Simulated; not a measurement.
# Ta2I4O2Pd3LuB, r2SCAN: a self-consistent calculation at fixed positions

Program: an electronic-structure code (development build), plane waves with its own PAW datasets. The cell is a stack of two films. It was generated, and needn't be a real material.

## Input

Lengths are in Å, energies in eV and positions fractional. Keys for the starting density, mixing and convergence are left out.

```yaml
crystal:
  lattice:
    - [4.009935, -0.01399, -0.0388]
    - [0.023311, -6.429736, 0.037191]
    - [-0.110844, -0.063765, 11.100627]
  atoms:
    - { symbol: Ta, position: [0.674997, 0.82848, 0.358264] }
    - { symbol: Ta, position: [0.664112, 0.406323, 0.357263] }
    - { symbol: I, position: [0.68235, 0.126372, 0.54481] }
    - { symbol: I, position: [0.675906, 0.108249, 0.169643] }
    - { symbol: I, position: [0.685395, 0.618439, 0.570863] }
    - { symbol: I, position: [0.691411, 0.623669, 0.138] }
    - { symbol: O, position: [0.205279, 0.820854, 0.352036] }
    - { symbol: O, position: [0.184367, 0.410537, 0.363966] }
    - { symbol: Pd, position: [0.391724, 0.628292, 0.777224] }
    - { symbol: Pd, position: [0.906574, 0.37108, 0.893191] }
    - { symbol: Pd, position: [0.871611, 0.886452, 0.890277] }
    - { symbol: Lu, position: [0.395984, 0.128393, 0.77573] }
    - { symbol: B, position: [0.873612, 0.635445, 0.786219] }
kpoints:
  mp_grid: { grid: [5, 3, 2], shift: [0.5, 0.0, 0.0] }
magnetization:
  spin_polarized: false
scf:
  occupations: { method: methfessel_paxton, width: 0.0359 }
  lower_state_search: "off"
hamiltonian:
  pseudopotentials: { kind: paw }
  xc: r2scan
basis:
  ecutwfc: 500
```

## Result

- Free energy: -86997.3164 eV per cell, -6692.1013 eV per atom (its zero depends on the PAW datasets)
- Energy extrapolated to zero smearing: -86997.3165 eV per cell
- Valence electrons: 188
- k-points at the start of the run: 16
- Spin: not polarised

Electrons near each atom are the smooth valence density's integral over a sphere (radii in Å: Ta 1.40, I 1.40, O 0.95, Pd 1.40, Lu 1.40, B 1.15). The spheres may overlap, only waves up to 11 Å⁻¹ are summed, and the values aren't ionic charges.

| Atom | Electrons |
|---|---|
| Ta 1 | 11.54 |
| Ta 2 | 11.47 |
| I 3 | 15.32 |
| I 4 | 15.21 |
| I 5 | 15.35 |
| I 6 | 15.20 |
| O 7 | 5.74 |
| O 8 | 5.73 |
| Pd 9 | 17.69 |
| Pd 10 | 17.33 |
| Pd 11 | 17.39 |
| Lu 12 | 22.81 |
| B 13 | 3.25 |

Long-wave Fourier components of the smooth valence density, as its integral over the cell times exp(-iG·r), in electrons:

| h k l | d, Å | Re | Im |
|---|---|---|---|
| 0 0 1 | 11.098 | 0.00 | 22.2 |
| 0 1 0 | 6.429 | -2.13 | 2.47 |
| 0 1 1 | 5.591 | 9.57 | 3.07 |
| 0 0 2 | 5.549 | -26.9 | 30.2 |
| 0 1 -1 | 5.535 | -2.43 | -5.59 |
| 0 1 2 | 4.225 | -3.65 | 0.50 |
| 0 1 -2 | 4.177 | -5.01 | 1.93 |
| 1 0 0 | 4.009 | -28.7 | 48.9 |
| 1 0 -1 | 3.795 | -3.06 | 2.33 |
| 1 0 1 | 3.747 | 39.8 | -3.75 |
| 0 0 3 | 3.700 | -38.6 | -2.66 |
| 1 1 0 | 3.413 | -10.2 | 0.84 |
| 1 -1 0 | 3.391 | 0.10 | -3.43 |
| 1 0 -2 | 3.281 | 5.54 | 5.66 |

This state isn't known to be the ground state.
